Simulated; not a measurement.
# In4Te8K4Cs2Ni2Cl6, r2SCAN: a self-consistent calculation at fixed positions

Program: an electronic-structure code (development build), plane waves with its own PAW datasets. The cell is a stack of two films. It was generated, and needn't be a real material.

## Input

Lengths are in Å, energies in eV and positions fractional. Keys for the starting density, mixing and convergence are left out.

```yaml
crystal:
  lattice:
    - [6.973772, -0.045751, 0.145994]
    - [-2.74411, 6.399219, 0.00427]
    - [0.364162, 0.166111, 18.213528]
  atoms:
    - { symbol: In, position: [0.456553, 0.841021, 0.245739] }
    - { symbol: In, position: [0.023704, 0.273435, 0.57238] }
    - { symbol: In, position: [0.676974, 0.627328, 0.082783] }
    - { symbol: In, position: [0.23986, 0.056779, 0.40795] }
    - { symbol: Te, position: [0.84318, 0.827225, 0.218475] }
    - { symbol: Te, position: [0.411764, 0.242393, 0.547305] }
    - { symbol: Te, position: [0.436373, 0.23496, 0.266608] }
    - { symbol: Te, position: [0.992327, 0.663259, 0.590998] }
    - { symbol: Te, position: [0.279791, 0.657727, 0.104966] }
    - { symbol: Te, position: [0.865114, 0.102249, 0.431647] }
    - { symbol: Te, position: [0.694145, 0.24705, 0.060427] }
    - { symbol: Te, position: [0.273887, 0.677316, 0.382909] }
    - { symbol: K, position: [0.950127, 0.352787, 0.245819] }
    - { symbol: K, position: [0.532101, 0.773363, 0.572457] }
    - { symbol: K, position: [0.168461, 0.131448, 0.084509] }
    - { symbol: K, position: [0.735575, 0.555153, 0.407253] }
    - { symbol: Cs, position: [0.576518, 0.433154, 0.694528] }
    - { symbol: Cs, position: [0.90688, 0.099083, 0.859525] }
    - { symbol: Ni, position: [0.246605, 0.766903, 0.77638] }
    - { symbol: Ni, position: [0.245559, 0.761483, 0.937744] }
    - { symbol: Cl, position: [0.404414, 0.083328, 0.857765] }
    - { symbol: Cl, position: [0.0878, 0.920417, 0.694233] }
    - { symbol: Cl, position: [0.940251, 0.605797, 0.855727] }
    - { symbol: Cl, position: [0.096543, 0.461732, 0.696398] }
    - { symbol: Cl, position: [0.395705, 0.600908, 0.855759] }
    - { symbol: Cl, position: [0.545391, 0.913185, 0.69582] }
kpoints:
  mp_grid: { grid: [3, 3, 1], shift: [0.5, 0.0, 0.0] }
magnetization:
  spin_polarized: false
scf:
  occupations: { method: gaussian, width: 0.0257 }
  lower_state_search: "off"
hamiltonian:
  pseudopotentials: { kind: paw }
  xc: r2scan
basis:
  ecutwfc: 500
```

## Result

- Free energy: -114157.9863 eV per cell, -4390.6918 eV per atom (its zero depends on the PAW datasets)
- Energy extrapolated to zero smearing: -114157.9836 eV per cell
- Valence electrons: 312
- k-points at the start of the run: 5
- Spin: not polarised

Electrons near each atom are the smooth valence density's integral over a sphere (radii in Å: In 1.40, Te 1.40, K 1.40, Cs 1.40, Ni 1.38, Cl 1.28). The spheres may overlap, only waves up to 11 Å⁻¹ are summed, and the values aren't ionic charges.

| Atom | Electrons |
|---|---|
| In 1 | 11.41 |
| In 2 | 11.40 |
| In 3 | 11.35 |
| In 4 | 11.40 |
| Te 5 | 14.17 |
| Te 6 | 14.21 |
| Te 7 | 14.15 |
| Te 8 | 14.13 |
| Te 9 | 14.11 |
| Te 10 | 14.16 |
| Te 11 | 14.08 |
| Te 12 | 14.17 |
| K 13 | 7.85 |
| K 14 | 7.97 |
| K 15 | 7.84 |
| K 16 | 7.84 |
| Cs 17 | 6.75 |
| Cs 18 | 6.68 |
| Ni 19 | 17.41 |
| Ni 20 | 17.10 |
| Cl 21 | 6.20 |
| Cl 22 | 6.25 |
| Cl 23 | 6.21 |
| Cl 24 | 6.30 |
| Cl 25 | 6.24 |
| Cl 26 | 6.32 |

Long-wave Fourier components of the smooth valence density, as its integral over the cell times exp(-iG·r), in electrons:

| h k l | d, Å | Re | Im |
|---|---|---|---|
| 0 0 1 | 18.199 | -16.0 | -10.3 |
| 0 0 2 | 9.100 | -4.92 | -12.0 |
| 1 0 0 | 6.386 | -4.27 | -41.6 |
| 0 1 0 | 6.380 | 3.07 | 34.4 |
| 1 0 1 | 6.113 | 10.5 | 14.9 |
| 0 0 3 | 6.066 | -10.5 | -1.87 |
| 0 1 1 | 6.057 | -23.5 | 17.6 |
| 0 1 -1 | 5.985 | 9.84 | 33.5 |
| 1 0 -1 | 5.943 | -36.8 | -16.3 |
| 1 -1 0 | 5.829 | -39.1 | -7.77 |
| 1 -1 1 | 5.590 | -16.1 | -23.5 |
| 1 -1 -1 | 5.513 | -27.0 | 24.5 |
| 1 0 2 | 5.342 | 34.7 | 6.91 |
| 0 1 2 | 5.271 | -15.5 | -4.06 |

This state isn't known to be the ground state.
